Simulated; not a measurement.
# CdNi3N, PBE with on-site exact exchange: a self-consistent calculation at fixed positions

Program: an electronic-structure code (development build), plane waves with its own PAW datasets. The cell is strained, with displaced atoms. It was generated, and needn't be a real material.

## Input

Lengths are in Å, energies in eV and positions fractional. Keys for the starting density, mixing and convergence are left out.

```yaml
crystal:
  lattice:
    - [3.867862, -0.024975, 0.021613]
    - [-0.024975, 3.79949, -0.045947]
    - [0.021613, -0.045947, 3.887116]
  atoms:
    - { symbol: Cd, position: [0.015432, 0.001698, 0.063315], spin: 0.0 }
    - { symbol: Ni, position: [0.942184, 0.494702, 0.541991], spin: 2.0 }
    - { symbol: Ni, position: [0.513639, 0.984235, 0.487302], spin: -2.0 }
    - { symbol: Ni, position: [0.466335, 0.46415, 0.004249], spin: -2.0 }
    - { symbol: "N", position: [0.508549, 0.537317, 0.488342], spin: 0.0 }
kpoints:
  mp_grid: { grid: [5, 5, 5], shift: [0.5, 0.0, 0.0] }
magnetization:
  spin_polarized: true
scf:
  occupations: { method: fermi_dirac }
hamiltonian:
  pseudopotentials: { kind: paw }
  xc: pbe
  hubbard:
    projectors: all-electron-ortho-atomic
    sites: [{ species: Ni, l: d, exx: { coeff: 0.19 } }]
basis:
  ecutwfc: 420
```

## Result

- Free energy: -26129.1081 eV per cell, -5225.8216 eV per atom (its zero depends on the PAW datasets)
- Energy extrapolated to zero smearing: -26129.0638 eV per cell
- Valence electrons: 79
- k-points at the start of the run: 63
- Spin: collinear, with every site's spin moment under 0.01 μB

Electrons near each atom are the smooth valence density's integral over a sphere (radii in Å: Cd 1.40, Ni 1.38, N 1.02). The spheres may overlap, only waves up to 11 Å⁻¹ are summed, and the values aren't ionic charges.

| Atom | Electrons |
|---|---|
| Cd 1 | 19.04 |
| Ni 2 | 18.35 |
| Ni 3 | 18.47 |
| Ni 4 | 18.08 |
| N 5 | 5.26 |

Long-wave Fourier components of the smooth valence density, as its integral over the cell times exp(-iG·r), in electrons:

| h k l | d, Å | Re | Im |
|---|---|---|---|
| 0 0 1 | 3.886 | -4.03 | -3.99 |
| 1 0 0 | 3.867 | -4.08 | 2.21 |
| 0 1 0 | 3.798 | -3.00 | -1.64 |
| 1 0 1 | 2.756 | 1.39 | -9.75 |
| 0 1 -1 | 2.749 | 1.38 | 4.09 |
| 1 -1 0 | 2.728 | 3.42 | -2.52 |
| 1 0 -1 | 2.726 | 4.66 | -9.56 |
| 1 1 0 | 2.693 | 2.11 | -1.95 |
| 0 1 1 | 2.685 | 1.54 | -13.2 |
| 1 -1 1 | 2.259 | 41.4 | -6.46 |
| 1 1 -1 | 2.223 | 38.2 | 15.2 |
| 1 -1 -1 | 2.207 | 39.0 | 6.42 |
| 1 1 1 | 2.204 | 39.5 | 2.65 |
| 0 0 2 | 1.943 | 37.3 | -10.1 |

This state isn't known to be the ground state.
